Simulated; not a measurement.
# Os2F4, a composed functional: a self-consistent calculation at fixed positions

Program: an electronic-structure code (development build), plane waves with its own PAW datasets. The cell is a known structure type with other elements put in, then strained and with its atoms displaced. It was generated, and needn't be a real material.

## Input

Lengths are in Å, energies in eV and positions fractional. Keys for the starting density, mixing and convergence are left out.

```yaml
crystal:
  lattice:
    - [3.384817, -0.005261, 0.02594]
    - [-0.005261, 3.302192, 0.001939]
    - [0.043054, 0.003218, 5.820659]
  atoms:
    - { symbol: Os, position: [0.999456, 0.498715, 0.195444] }
    - { symbol: Os, position: [0.501, 0.998391, 0.790833] }
    - { symbol: F, position: [0.001851, 0.489373, 0.657345] }
    - { symbol: F, position: [0.487049, 0.007946, 0.34376] }
    - { symbol: F, position: [0.996946, 0.008289, 0.995962] }
    - { symbol: F, position: [0.49641, 0.501501, 0.998337] }
kpoints:
  mp_grid: { grid: [5, 5, 3], shift: [0.5, 0.0, 0.5] }
magnetization:
  spin_polarized: false
scf:
  occupations: { method: fermi_dirac, width: 0.027 }
  lower_state_search: "off"
hamiltonian:
  pseudopotentials: { kind: paw }
  xc: { exchange: pbe, correlation: vwn5 }
basis:
  ecutwfc: 420
```

## Result

- Free energy: -26202.3717 eV per cell, -4367.0620 eV per atom (its zero depends on the PAW datasets)
- Energy extrapolated to zero smearing: -26202.3660 eV per cell
- Valence electrons: 60
- k-points at the start of the run: 38
- Spin: not polarised

Electrons near each atom are the smooth valence density's integral over a sphere (radii in Å: Os 1.40, F 0.96). The spheres may overlap, only waves up to 11 Å⁻¹ are summed, and the values aren't ionic charges.

| Atom | Electrons |
|---|---|
| Os 1 | 14.88 |
| Os 2 | 14.79 |
| F 3 | 6.69 |
| F 4 | 6.68 |
| F 5 | 6.90 |
| F 6 | 6.90 |

Long-wave Fourier components of the smooth valence density, as its integral over the cell times exp(-iG·r), in electrons:

| h k l | d, Å | Re | Im |
|---|---|---|---|
| 0 0 1 | 5.820 | 13.6 | 0.60 |
| 1 0 0 | 3.385 | 0.02 | -0.46 |
| 0 1 0 | 3.302 | -0.01 | -0.88 |
| 1 0 1 | 2.945 | 0.41 | -7.66 |
| 0 0 2 | 2.910 | -8.15 | -0.84 |
| 1 0 -1 | 2.907 | 1.08 | 8.08 |
| 0 1 1 | 2.874 | -0.84 | 7.93 |
| 0 1 -1 | 2.871 | -0.68 | -7.68 |
| 1 -1 0 | 2.367 | -14.1 | 0.40 |
| 1 1 0 | 2.360 | -14.1 | -0.60 |
| 1 0 2 | 2.223 | 0.84 | -15.1 |
| 1 -1 1 | 2.200 | 8.95 | 0.57 |
| 1 1 1 | 2.196 | 9.84 | 0.10 |
| 1 0 -2 | 2.190 | 0.28 | 15.0 |

This state isn't known to be the ground state.
